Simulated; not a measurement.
# P8Co4, PBE: a self-consistent calculation at fixed positions

Program: an electronic-structure code (development build), plane waves with its own PAW datasets. The cell is strained, with displaced atoms. It was generated, and needn't be a real material.

## Input

Lengths are in Å, energies in eV and positions fractional. Keys for the starting density, mixing and convergence are left out.

```yaml
crystal:
  lattice:
    - [5.689321, -0.00228, -0.010213]
    - [-0.00228, 5.695078, 0.016533]
    - [-2.414662, 0.016159, 5.2414]
  atoms:
    - { symbol: P, position: [0.347777, 0.379295, 0.195344] }
    - { symbol: P, position: [0.628533, 0.876851, 0.28878] }
    - { symbol: P, position: [0.67987, 0.635078, 0.826885] }
    - { symbol: P, position: [0.312829, 0.128614, 0.666384] }
    - { symbol: Co, position: [0.264548, 0.006088, 0.286186] }
    - { symbol: Co, position: [0.718999, 0.497496, 0.219423] }
    - { symbol: Co, position: [0.744043, 0.996035, 0.740106] }
    - { symbol: Co, position: [0.259997, 0.506854, 0.771597] }
    - { symbol: P, position: [0.168179, 0.621433, 0.373199] }
    - { symbol: P, position: [0.7898, 0.134756, 0.11867] }
    - { symbol: P, position: [0.813035, 0.342758, 0.645624] }
    - { symbol: P, position: [0.124014, 0.872351, 0.873733] }
kpoints:
  mp_grid: { grid: [4, 3, 4], shift: [0.5, 0.5, 0.0] }
magnetization:
  spin_polarized: false
scf:
  occupations: { method: fermi_dirac }
  lower_state_search: "off"
hamiltonian:
  pseudopotentials: { kind: paw }
  xc: pbe
basis:
  ecutwfc: 420
```

## Result

- Free energy: -26555.0198 eV per cell, -2212.9183 eV per atom (its zero depends on the PAW datasets)
- Energy extrapolated to zero smearing: -26554.9845 eV per cell
- Valence electrons: 108
- k-points at the start of the run: 24
- Spin: not polarised

Electrons near each atom are the smooth valence density's integral over a sphere (radii in Å: P 1.39, Co 1.39). The spheres may overlap, only waves up to 11 Å⁻¹ are summed, and the values aren't ionic charges.

| Atom | Electrons |
|---|---|
| P 1 | 4.84 |
| P 2 | 4.79 |
| P 3 | 4.75 |
| P 4 | 4.63 |
| Co 5 | 17.28 |
| Co 6 | 17.27 |
| Co 7 | 17.60 |
| Co 8 | 17.05 |
| P 9 | 4.71 |
| P 10 | 4.79 |
| P 11 | 4.74 |
| P 12 | 4.79 |

Long-wave Fourier components of the smooth valence density, as its integral over the cell times exp(-iG·r), in electrons:

| h k l | d, Å | Re | Im |
|---|---|---|---|
| 0 1 0 | 5.695 | 0.39 | -0.28 |
| 0 0 1 | 5.237 | 1.23 | 0.34 |
| 1 0 0 | 5.163 | -6.67 | 0.45 |
| 1 0 -1 | 4.828 | 1.00 | 0.20 |
| 0 1 1 | 3.866 | -8.01 | 1.45 |
| 0 1 -1 | 3.844 | -5.27 | 0.30 |
| 1 1 0 | 3.828 | 2.33 | 1.29 |
| 1 -1 0 | 3.822 | 1.45 | 0.08 |
| 1 -1 -1 | 3.689 | 49.0 | 1.69 |
| 1 1 -1 | 3.676 | 49.2 | 1.81 |
| 1 0 1 | 3.085 | -0.86 | 7.87 |
| 1 0 -2 | 2.872 | -9.72 | -2.08 |
| 0 2 0 | 2.848 | 48.0 | -1.06 |
| 2 0 -1 | 2.836 | 3.08 | 0.32 |

This state isn't known to be the ground state.
